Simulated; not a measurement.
# Pd2ThSi2, a composed functional: a self-consistent calculation at fixed positions

Program: an electronic-structure code (development build), plane waves with its own PAW datasets. The cell is a known structure type with other elements put in, then strained and with its atoms displaced. It was generated, and needn't be a real material.

## Input

Lengths are in Å, energies in eV and positions fractional. Keys for the starting density, mixing and convergence are left out.

```yaml
crystal:
  lattice:
    - [0.049664, 4.287485, 0.005088]
    - [4.229728, 0.049664, -0.031]
    - [2.176173, 2.162587, -4.814877]
  atoms:
    - { symbol: Pd, position: [0.69379, 0.25969, 0.504607] }
    - { symbol: Pd, position: [0.242103, 0.770176, 0.520609] }
    - { symbol: Th, position: [0.983797, 0.0066, 0.009119] }
    - { symbol: Si, position: [0.300152, 0.346444, 0.202367] }
    - { symbol: Si, position: [0.580256, 0.642929, 0.725347] }
kpoints:
  mp_grid: { grid: [5, 5, 4], shift: [0.5, 0.0, 0.0] }
magnetization:
  spin_polarized: false
scf:
  occupations: { method: fermi_dirac, width: 0.0132 }
  lower_state_search: "off"
hamiltonian:
  pseudopotentials: { kind: paw }
  xc: { exchange: r2scan, correlation: pbesol }
basis:
  ecutwfc: 500
```

## Result

- Free energy: -28534.0175 eV per cell, -5706.8035 eV per atom (its zero depends on the PAW datasets)
- Energy extrapolated to zero smearing: -28534.0173 eV per cell
- Valence electrons: 56
- k-points at the start of the run: 51
- Spin: not polarised

Electrons near each atom are the smooth valence density's integral over a sphere (radii in Å: Pd 1.40, Th 1.40, Si 1.40). The spheres may overlap, only waves up to 11 Å⁻¹ are summed, and the values aren't ionic charges.

| Atom | Electrons |
|---|---|
| Pd 1 | 17.68 |
| Pd 2 | 17.77 |
| Th 3 | 8.54 |
| Si 4 | 3.81 |
| Si 5 | 4.20 |

Long-wave Fourier components of the smooth valence density, as its integral over the cell times exp(-iG·r), in electrons:

| h k l | d, Å | Re | Im |
|---|---|---|---|
| 0 0 1 | 4.801 | -22.2 | 2.04 |
| 1 0 0 | 3.918 | -0.58 | -1.23 |
| 1 0 1 | 3.910 | 8.79 | -0.93 |
| 0 1 1 | 3.892 | 0.37 | -1.03 |
| 0 1 0 | 3.849 | 4.36 | -0.45 |
| 1 1 1 | 3.046 | -17.5 | 0.73 |
| 1 -1 0 | 2.976 | -16.4 | -5.45 |
| 1 1 2 | 2.583 | 22.5 | -0.78 |
| 0 1 2 | 2.571 | 5.62 | -0.84 |
| 1 0 -1 | 2.568 | 5.40 | 1.10 |
| 1 1 0 | 2.562 | 22.1 | 2.12 |
| 1 0 2 | 2.562 | -2.15 | 0.17 |
| 1 -1 -1 | 2.544 | 21.3 | 7.85 |
| 0 1 -1 | 2.534 | 3.69 | -0.15 |

This state isn't known to be the ground state.
